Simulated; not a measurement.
# PbCl3Cs, PBE: a self-consistent calculation at fixed positions

Program: an electronic-structure code (development build), plane waves with its own PAW datasets. The cell is strained, with displaced atoms. It was generated, and needn't be a real material.

## Input

Lengths are in Å, energies in eV and positions fractional. Keys for the starting density, mixing and convergence are left out.

```yaml
crystal:
  lattice:
    - [5.354987, 0.037366, -0.01186]
    - [0.037366, 5.537332, -0.051579]
    - [-0.01186, -0.051579, 5.49107]
  atoms:
    - { symbol: Pb, position: [0.496458, 0.517121, 0.461477] }
    - { symbol: Cl, position: [0.08164, 0.486653, 0.561563] }
    - { symbol: Cl, position: [0.504372, 0.990055, 0.476798] }
    - { symbol: Cl, position: [0.533667, 0.514082, 0.015392] }
    - { symbol: Cs, position: [0.968034, 0.041977, 0.984587] }
kpoints:
  mp_grid: { grid: [4, 3, 4], shift: [0.0, 0.0, 0.5] }
magnetization:
  spin_polarized: false
scf:
  occupations: { method: fermi_dirac }
  lower_state_search: "off"
hamiltonian:
  pseudopotentials: { kind: paw }
  xc: pbe
basis:
  ecutwfc: 420
```

## Result

- Free energy: -20822.0428 eV per cell, -4164.4086 eV per atom (its zero depends on the PAW datasets)
- Energy extrapolated to zero smearing: -20822.0428 eV per cell
- Valence electrons: 44
- k-points at the start of the run: 24
- Spin: not polarised

Electrons near each atom are the smooth valence density's integral over a sphere (radii in Å: Pb 1.40, Cl 1.28, Cs 1.40). The spheres may overlap, only waves up to 11 Å⁻¹ are summed, and the values aren't ionic charges.

| Atom | Electrons |
|---|---|
| Pb 1 | 12.16 |
| Cl 2 | 6.34 |
| Cl 3 | 6.24 |
| Cl 4 | 6.28 |
| Cs 5 | 6.68 |

Long-wave Fourier components of the smooth valence density, as its integral over the cell times exp(-iG·r), in electrons:

| h k l | d, Å | Re | Im |
|---|---|---|---|
| 0 1 0 | 5.536 | -10.9 | -0.04 |
| 0 0 1 | 5.490 | -10.0 | -1.26 |
| 1 0 0 | 5.355 | -11.5 | -0.41 |
| 0 1 -1 | 3.935 | 7.78 | -2.27 |
| 1 1 0 | 3.875 | 9.19 | -0.72 |
| 0 1 1 | 3.862 | 8.82 | -1.02 |
| 1 0 -1 | 3.841 | 8.66 | -1.27 |
| 1 0 1 | 3.825 | 10.4 | 9.25 |
| 1 -1 0 | 3.823 | 9.18 | 5.56 |
| 1 1 -1 | 3.190 | 7.29 | 0.67 |
| 1 -1 1 | 3.152 | 5.01 | -4.79 |
| 1 1 1 | 3.142 | 5.28 | -4.58 |
| 1 -1 -1 | 3.123 | 6.34 | 0.32 |
| 0 2 0 | 2.768 | 18.2 | -2.31 |

This state isn't known to be the ground state.
